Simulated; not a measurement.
# Cd6P4Hg, LDA: a self-consistent calculation at fixed positions

Program: an electronic-structure code (development build), plane waves with its own PAW datasets. The cell is a crystal's, with a point defect. It was generated, and needn't be a real material.

## Input

Lengths are in Å, energies in eV and positions fractional. Keys for the starting density, mixing and convergence are left out.

```yaml
crystal:
  lattice:
    - [6.520787, 0.085763, -0.068104]
    - [0.085763, 6.126736, -0.056248]
    - [-0.068104, -0.056248, 6.40254]
  atoms:
    - { symbol: Cd, position: [0.005147, 0.47887, 0.506828] }
    - { symbol: Cd, position: [0.976337, 0.522493, 0.00638] }
    - { symbol: Cd, position: [0.477875, 0.967165, 0.514356] }
    - { symbol: Cd, position: [0.986973, 0.983703, 0.517028] }
    - { symbol: Cd, position: [0.525491, 0.975302, 0.007958] }
    - { symbol: Cd, position: [0.492909, 0.517202, 0.99555] }
    - { symbol: P, position: [0.270385, 0.217521, 0.226288] }
    - { symbol: P, position: [0.225536, 0.721394, 0.72378] }
    - { symbol: P, position: [0.752917, 0.766642, 0.26954] }
    - { symbol: P, position: [0.739119, 0.25552, 0.717939] }
    - { symbol: Hg, position: [0.944222, 0.017993, 0.983056] }
kpoints:
  mp_grid: { grid: [3, 3, 3], shift: [0.0, 0.5, 0.0] }
magnetization:
  spin_polarized: false
scf:
  occupations: { method: fermi_dirac }
  lower_state_search: "off"
hamiltonian:
  pseudopotentials: { kind: paw }
  xc: lda
basis:
  ecutwfc: 420
```

## Result

- Free energy: -65131.0927 eV per cell, -5921.0084 eV per atom (its zero depends on the PAW datasets)
- Energy extrapolated to zero smearing: -65131.0308 eV per cell
- Valence electrons: 160
- k-points at the start of the run: 14
- Spin: not polarised

Electrons near each atom are the smooth valence density's integral over a sphere (radii in Å: Cd 1.40, P 1.39, Hg 1.40). The spheres may overlap, only waves up to 11 Å⁻¹ are summed, and the values aren't ionic charges.

| Atom | Electrons |
|---|---|
| Cd 1 | 18.80 |
| Cd 2 | 18.71 |
| Cd 3 | 18.75 |
| Cd 4 | 18.85 |
| Cd 5 | 18.84 |
| Cd 6 | 18.70 |
| P 7 | 4.26 |
| P 8 | 4.43 |
| P 9 | 4.47 |
| P 10 | 4.37 |
| Hg 11 | 18.64 |

Long-wave Fourier components of the smooth valence density, as its integral over the cell times exp(-iG·r), in electrons:

| h k l | d, Å | Re | Im |
|---|---|---|---|
| 1 0 0 | 6.518 | 16.8 | 9.29 |
| 0 0 1 | 6.401 | 16.5 | 5.03 |
| 0 1 0 | 6.124 | 17.6 | 8.35 |
| 1 0 -1 | 4.615 | -18.0 | 7.39 |
| 1 1 0 | 4.524 | -16.8 | -0.21 |
| 1 0 1 | 4.520 | -18.3 | 13.2 |
| 0 1 -1 | 4.464 | -16.4 | -0.65 |
| 1 -1 0 | 4.405 | -17.0 | 12.4 |
| 0 1 1 | 4.387 | -16.2 | 3.18 |
| 1 1 -1 | 3.743 | 13.3 | -7.07 |
| 1 1 1 | 3.648 | 11.3 | 18.6 |
| 1 -1 -1 | 3.631 | 15.9 | 12.7 |
| 1 -1 1 | 3.626 | 13.4 | -1.31 |
| 2 0 0 | 3.259 | 84.8 | 14.5 |

This state isn't known to be the ground state.
